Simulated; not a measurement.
# Si2Cu2Er2, r2SCAN +U: a self-consistent calculation at fixed positions

Program: an electronic-structure code (development build), plane waves with its own PAW datasets. The cell matches entry 1542219 of the Crystallography Open Database, at 0.985 times its volume per atom.

## Input

Lengths are in Å, energies in eV and positions fractional. Keys for the starting density, mixing and convergence are left out.

```yaml
crystal:
  lattice:
    - [4.10779941, 0.0, 0.0]
    - [-2.0538997, 3.55745974, 0.0]
    - [0.0, 0.0, 7.26152286]
  atoms:
    - { symbol: Si, position: [0.3333, 0.6667, 0.75], spin: 0.0 }
    - { symbol: Si, position: [0.6666, 0.3333, 0.25], spin: 0.0 }
    - { symbol: Cu, position: [0.3333, 0.6667, 0.25], spin: 1.0 }
    - { symbol: Cu, position: [0.6666, 0.3333, 0.75], spin: 1.0 }
    - { symbol: Er, position: [0.0, 0.0, 0.0], spin: 3.0 }
    - { symbol: Er, position: [0.0, 0.0, 0.5], spin: 3.0 }
kpoints:
  mp_grid: { grid: [5, 5, 3], shift: [0.0, 0.0, 0.5] }
magnetization:
  spin_polarized: true
scf:
  occupations: { method: fermi_dirac }
hamiltonian:
  pseudopotentials: { kind: paw }
  xc: r2scan
  hubbard:
    projectors: all-electron-ortho-atomic
    sites:
      - { species: Cu, l: d, u_eff: 1.56 }
      - { species: Er, l: f, u_eff: 3.16 }
basis:
  ecutwfc: 500
```

## Result

- Free energy: -38743.4185 eV per cell, -6457.2364 eV per atom (its zero depends on the PAW datasets)
- Energy extrapolated to zero smearing: -38743.3913 eV per cell
- Valence electrons: 90
- k-points at the start of the run: 18
- Spin: collinear
- Total spin moment of the cell: about 6.2 μB

Electrons near each atom are the smooth valence density's integral over a sphere (radii in Å: Si 1.40, Cu 1.40, Er 1.40). The spheres may overlap, only waves up to 11 Å⁻¹ are summed, and the values aren't ionic charges. The spin moments are the program's own, from other spheres that don't overlap.

| Atom | Electrons | Spin moment, μB |
|---|---|---|
| Si 1 | 3.57 | -0.02 |
| Si 2 | 3.57 | -0.02 |
| Cu 3 | 18.90 | 0.01 |
| Cu 4 | 18.90 | 0.01 |
| Er 5 | 19.82 | 3.05 |
| Er 6 | 19.82 | 3.05 |

Long-wave Fourier components of the smooth valence density, as its integral over the cell times exp(-iG·r), in electrons:

| h k l | d, Å | Re | Im |
|---|---|---|---|
| 0 0 2 | 3.631 | -2.89 | 0.00 |
| 0 1 0 | 3.558 | 14.4 | 0.00 |
| 1 0 0 | 3.558 | 14.4 | -0.01 |
| 1 -1 0 | 3.558 | 14.4 | -0.01 |
| 0 1 1 | 3.195 | 23.7 | 0.00 |
| 0 1 -1 | 3.195 | -23.7 | 0.00 |
| 1 0 1 | 3.195 | -23.7 | -0.01 |
| 1 0 -1 | 3.195 | 23.7 | 0.01 |
| 1 -1 1 | 3.195 | 23.7 | 0.01 |
| 1 -1 -1 | 3.195 | -23.7 | -0.01 |
| 0 1 2 | 2.541 | 39.3 | 0.00 |
| 0 1 -2 | 2.541 | 39.3 | 0.00 |
| 1 0 2 | 2.541 | 39.3 | 0.00 |
| 1 0 -2 | 2.541 | 39.3 | 0.00 |

This state isn't known to be the ground state. An open f shell has many self-consistent states, and a run often ends in a higher one.
